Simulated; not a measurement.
# Tl3Y3Mg3, a composed functional: a self-consistent calculation at fixed positions

Program: an electronic-structure code (development build), plane waves with its own PAW datasets. The cell is a slab in vacuum. It was generated, and needn't be a real material.

## Input

Lengths are in Å, energies in eV and positions fractional. Keys for the starting density, mixing and convergence are left out.

```yaml
crystal:
  lattice:
    - [7.61216, 0.0, 0.0]
    - [3.784903, -6.575406, 0.0]
    - [0.0, 0.0, 20.05115076]
  atoms:
    - { symbol: Tl, position: [0.329846, 0.323018, 0.42391582] }
    - { symbol: Tl, position: [0.62129, 0.739166, 0.44578402] }
    - { symbol: "Y", position: [0.454738, 0.559172, 0.53347503] }
    - { symbol: "Y", position: [0.033621, 0.407847, 0.56053751] }
    - { symbol: "Y", position: [0.608455, 0.9728, 0.55509191] }
    - { symbol: Tl, position: [0.016131, 0.912853, 0.57608418] }
    - { symbol: Mg, position: [0.718829, 0.252092, 0.43229753] }
    - { symbol: Mg, position: [0.020904, 0.768396, 0.45270686] }
    - { symbol: Mg, position: [0.288082, 0.951972, 0.42565419] }
kpoints:
  mp_grid: { grid: [3, 3, 1], shift: [0.0, 0.0, 0.0] }
magnetization:
  spin_polarized: false
scf:
  occupations: { method: cold, width: 0.0191 }
  lower_state_search: "off"
hamiltonian:
  pseudopotentials: { kind: paw }
  xc:
    exchange: { pbe: { weight: 1.0, kappa: 0.496, mu: 0.107 } }
    correlation: pbe
efield:
  axis: 3
  dipole_correction: true
  amplitude: -0.252
basis:
  ecutwfc: 420
```

## Result

- Free energy: -50774.2758 eV per cell, -5641.5862 eV per atom (its zero depends on the PAW datasets)
- Energy extrapolated to zero smearing: -50774.2755 eV per cell
- Valence electrons: 102
- k-points at the start of the run: 5
- Spin: not polarised

Electrons near each atom are the smooth valence density's integral over a sphere (radii in Å: Tl 1.40, Y 1.40, Mg 1.40). The spheres may overlap, only waves up to 11 Å⁻¹ are summed, and the values aren't ionic charges.

| Atom | Electrons |
|---|---|
| Tl 1 | 11.33 |
| Tl 2 | 11.56 |
| Y 3 | 8.83 |
| Y 4 | 8.63 |
| Y 5 | 8.82 |
| Tl 6 | 11.35 |
| Mg 7 | 8.82 |
| Mg 8 | 8.92 |
| Mg 9 | 9.13 |

Long-wave Fourier components of the smooth valence density, as the integral over the cell of the density times exp(-iG·r), in electrons:

| h k l | d, Å | Re | Im |
|---|---|---|---|
| 0 0 1 | 20.051 | -92.7 | -5.71 |
| 0 0 2 | 10.026 | 67.8 | 10.3 |
| 0 0 3 | 6.684 | -35.0 | -12.9 |
| 1 0 0 | 6.597 | -4.23 | -3.10 |
| 1 1 0 | 6.579 | 0.98 | 7.21 |
| 0 1 0 | 6.575 | 6.35 | 9.66 |
| 1 0 1 | 6.267 | 1.60 | 10.7 |
| 1 0 -1 | 6.267 | 7.05 | -6.22 |
| 1 1 1 | 6.251 | -2.74 | -4.72 |
| 1 1 -1 | 6.251 | 0.86 | -8.21 |
| 0 1 1 | 6.248 | -7.96 | -8.24 |
| 0 1 -1 | 6.248 | -2.27 | -11.0 |
| 1 0 2 | 5.511 | -0.16 | -14.0 |
| 1 0 -2 | 5.511 | -8.87 | 14.0 |

This state isn't known to be the ground state.
